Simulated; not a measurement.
# SnCoS4Cu2, r2SCAN: a self-consistent calculation at fixed positions

Program: an electronic-structure code (development build), plane waves with its own PAW datasets. The cell matches entry 1533607 of the Crystallography Open Database, at 0.966 times its volume per atom.

## Input

Lengths are in Å, energies in eV and positions fractional. Keys for the starting density, mixing and convergence are left out.

```yaml
crystal:
  lattice:
    - [-2.66678892, 2.66678892, 5.33249048]
    - [2.66678892, -2.66678892, 5.33249048]
    - [2.66678892, 2.66678892, -5.33249048]
  atoms:
    - { symbol: Sn, position: [0.5, 0.5, 0.0] }
    - { symbol: Co, position: [0.0, 0.0, 0.0] }
    - { symbol: S, position: [0.3753, 0.3753, 0.4842] }
    - { symbol: S, position: [0.6247, 0.1089, 0.0] }
    - { symbol: S, position: [0.8911, 0.8911, 0.5158] }
    - { symbol: S, position: [0.1089, 0.6247, 0.0] }
    - { symbol: Cu, position: [0.75, 0.25, 0.5] }
    - { symbol: Cu, position: [0.25, 0.75, 0.5] }
kpoints:
  mp_grid: { grid: [4, 4, 5], shift: [0.5, 0.5, 0.5] }
magnetization:
  spin_polarized: true
scf:
  occupations: { method: fermi_dirac }
hamiltonian:
  pseudopotentials: { kind: paw }
  xc: r2scan
total_charge: 1
basis:
  ecutwfc: 500
```

## Result

- Free energy: -28068.2078 eV per cell, -3508.5260 eV per atom (its zero depends on the PAW datasets)
- Energy extrapolated to zero smearing: -28068.1479 eV per cell
- Valence electrons: 92
- k-points at the start of the run: 26
- Spin: collinear
- Total spin moment of the cell: about 2.5 μB

Electrons near each atom are the smooth valence density's integral over a sphere (radii in Å: Sn 1.40, Co 1.39, S 1.32, Cu 1.40). The spheres may overlap, only waves up to 11 Å⁻¹ are summed, and the values aren't ionic charges. The spin moments are the program's own, from other spheres that don't overlap.

| Atom | Electrons | Spin moment, μB |
|---|---|---|
| Sn 1 | 12.35 | 0.01 |
| Co 2 | 16.41 | 2.32 |
| S 3 | 5.44 | 0.02 |
| S 4 | 5.44 | 0.01 |
| S 5 | 5.44 | 0.02 |
| S 6 | 5.44 | 0.01 |
| Cu 7 | 18.82 | -0.07 |
| Cu 8 | 18.82 | -0.07 |

Long-wave Fourier components of the smooth valence density, as its integral over the cell times exp(-iG·r), in electrons:

| h k l | d, Å | Re | Im |
|---|---|---|---|
| 1 1 -1 | 5.332 | -9.95 | 0.00 |
| 0 1 0 | 4.770 | 4.56 | 0.00 |
| 0 1 -1 | 4.770 | 4.56 | 0.00 |
| 1 0 0 | 4.770 | 4.56 | 0.00 |
| 1 0 -1 | 4.770 | 4.56 | 0.00 |
| 0 0 1 | 3.771 | -8.50 | 0.00 |
| 1 -1 0 | 3.771 | -8.50 | 0.00 |
| 0 2 -1 | 3.079 | 50.3 | -10.9 |
| 1 1 0 | 3.079 | 50.3 | 10.9 |
| 1 1 -2 | 3.079 | 50.3 | 10.9 |
| 2 0 -1 | 3.079 | 50.3 | -10.9 |
| 1 2 -2 | 2.958 | 4.04 | 0.00 |
| 1 2 -1 | 2.958 | 4.04 | 0.00 |
| 2 1 -2 | 2.958 | 4.04 | 0.00 |

This state isn't known to be the ground state.
